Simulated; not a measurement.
# CuF, a composed functional: a self-consistent calculation at fixed positions

Program: an electronic-structure code (development build), plane waves with its own PAW datasets. The cell is a crystal's, with a point defect. It was generated, and needn't be a real material.

## Input

Lengths are in Å, energies in eV and positions fractional. Keys for the starting density, mixing and convergence are left out.

```yaml
crystal:
  lattice:
    - [0.043206, 2.493418, 2.421016]
    - [2.587103, -0.032058, 2.496279]
    - [2.386824, 2.368402, 0.168221]
  atoms:
    - { symbol: Cu, position: [0.0268, 0.992715, 0.977396] }
    - { symbol: F, position: [0.229289, 0.254427, 0.264178] }
kpoints:
  mp_grid: { grid: [4, 4, 4], shift: [0, 0, 0] }
magnetization:
  spin_polarized: false
scf:
  occupations: { method: gaussian, width: 0.0245 }
hamiltonian:
  pseudopotentials: { kind: paw }
  xc: { exchange: pbesol, correlation: pbesol, exx: { coeff: 0.372 } }
basis:
  ecutwfc: 420
```

## Result

The hybrid ran on the mesh above. Its free energy and density were then corrected to a 6×6×7 mesh, by adding the change that a PBEsol run showed between the two meshes.

- Free energy: -7406.0224 eV per cell, -3703.0112 eV per atom (its zero depends on the PAW datasets)
- Valence electrons: 26
- k-points at the start of the run: 36
- Spin: not polarised

Electrons near each atom are the smooth valence density's integral over a sphere (radii in Å: Cu 1.40, F 0.96). The spheres may overlap, only waves up to 11 Å⁻¹ are summed, and the values aren't ionic charges.

| Atom | Electrons |
|---|---|
| Cu 1 | 18.52 |
| F 2 | 6.76 |

Long-wave Fourier components of the smooth valence density, as its integral over the cell times exp(-iG·r), in electrons:

| h k l | d, Å | Re | Im |
|---|---|---|---|
| 0 1 0 | 2.916 | 14.3 | -4.77 |
| 1 1 1 | 2.872 | 14.3 | 5.66 |
| 1 0 0 | 2.798 | 14.7 | -7.64 |
| 0 0 1 | 2.613 | 13.2 | -3.08 |
| 0 1 1 | 2.452 | 8.28 | 3.06 |
| 1 0 1 | 2.442 | 8.47 | -0.55 |
| 1 1 0 | 2.364 | 8.27 | -2.08 |
| 1 2 1 | 1.796 | 14.1 | 0.64 |
| 1 -1 0 | 1.791 | 13.8 | -1.71 |
| 2 1 1 | 1.736 | 13.4 | -1.05 |
| 1 1 2 | 1.675 | 13.0 | 1.37 |
| 0 1 -1 | 1.663 | 13.0 | -0.76 |
| 1 0 -1 | 1.621 | 12.1 | -2.29 |
| 0 2 1 | 1.540 | 9.22 | 4.83 |

This state isn't known to be the ground state.
